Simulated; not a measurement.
# B2Pt6Na2, PBE: a self-consistent calculation at fixed positions

Program: an electronic-structure code (development build), plane waves with its own PAW datasets. The cell is strained, with displaced atoms. It was generated, and needn't be a real material.

## Input

Lengths are in Å, energies in eV and positions fractional. Keys for the starting density, mixing and convergence are left out.

```yaml
crystal:
  lattice:
    - [2.738275, 4.781693, -0.13631]
    - [-2.634992, 4.722062, -0.116814]
    - [-0.019346, -0.145008, 5.372289]
  atoms:
    - { symbol: B, position: [0.357917, 0.332367, 0.50593] }
    - { symbol: B, position: [0.664683, 0.697477, 0.496026] }
    - { symbol: Pt, position: [0.519487, 0.486807, 0.256923] }
    - { symbol: Pt, position: [0.505933, 0.991537, 0.285772] }
    - { symbol: Pt, position: [0.008678, 0.495557, 0.270779] }
    - { symbol: Pt, position: [0.994594, 0.51737, 0.746052] }
    - { symbol: Pt, position: [0.490485, 0.034209, 0.77463] }
    - { symbol: Pt, position: [0.523356, 0.493414, 0.730799] }
    - { symbol: Na, position: [0.041073, 0.972625, 0.008047] }
    - { symbol: Na, position: [0.009868, 0.990273, 0.511169] }
kpoints:
  mp_grid: { grid: [4, 4, 4], shift: [0.0, 0.0, 0.0] }
magnetization:
  spin_polarized: false
scf:
  occupations: { method: fermi_dirac }
  lower_state_search: "off"
hamiltonian:
  pseudopotentials: { kind: paw }
  xc: pbe
basis:
  ecutwfc: 420
```

## Result

- Free energy: -78424.1273 eV per cell, -7842.4127 eV per atom (its zero depends on the PAW datasets)
- Energy extrapolated to zero smearing: -78424.1062 eV per cell
- Valence electrons: 132
- k-points at the start of the run: 36
- Spin: not polarised

Electrons near each atom are the smooth valence density's integral over a sphere (radii in Å: B 1.15, Pt 1.40, Na 1.40). The spheres may overlap, only waves up to 11 Å⁻¹ are summed, and the values aren't ionic charges.

| Atom | Electrons |
|---|---|
| B 1 | 4.17 |
| B 2 | 4.30 |
| Pt 3 | 17.39 |
| Pt 4 | 17.73 |
| Pt 5 | 17.42 |
| Pt 6 | 17.38 |
| Pt 7 | 17.39 |
| Pt 8 | 17.50 |
| Na 9 | 8.50 |
| Na 10 | 8.54 |

Long-wave Fourier components of the smooth valence density, as its integral over the cell times exp(-iG·r), in electrons:

| h k l | d, Å | Re | Im |
|---|---|---|---|
| 0 0 1 | 5.366 | -10.5 | 0.44 |
| 1 1 0 | 4.746 | -15.7 | 1.09 |
| 1 0 0 | 4.719 | -16.0 | 0.99 |
| 0 1 0 | 4.633 | -15.5 | -0.96 |
| 1 1 -1 | 3.653 | 4.68 | -0.33 |
| 1 0 -1 | 3.602 | 2.94 | -2.15 |
| 0 1 -1 | 3.543 | 3.21 | 0.15 |
| 1 0 1 | 3.489 | 2.54 | -1.73 |
| 0 1 1 | 3.471 | 5.51 | 0.28 |
| 1 1 1 | 3.464 | 0.49 | -0.54 |
| 2 1 0 | 2.752 | -4.97 | 0.99 |
| 1 2 0 | 2.701 | -4.30 | 1.59 |
| 1 -1 0 | 2.686 | -5.14 | -9.45 |
| 0 0 2 | 2.683 | -40.8 | 6.16 |

This state isn't known to be the ground state.
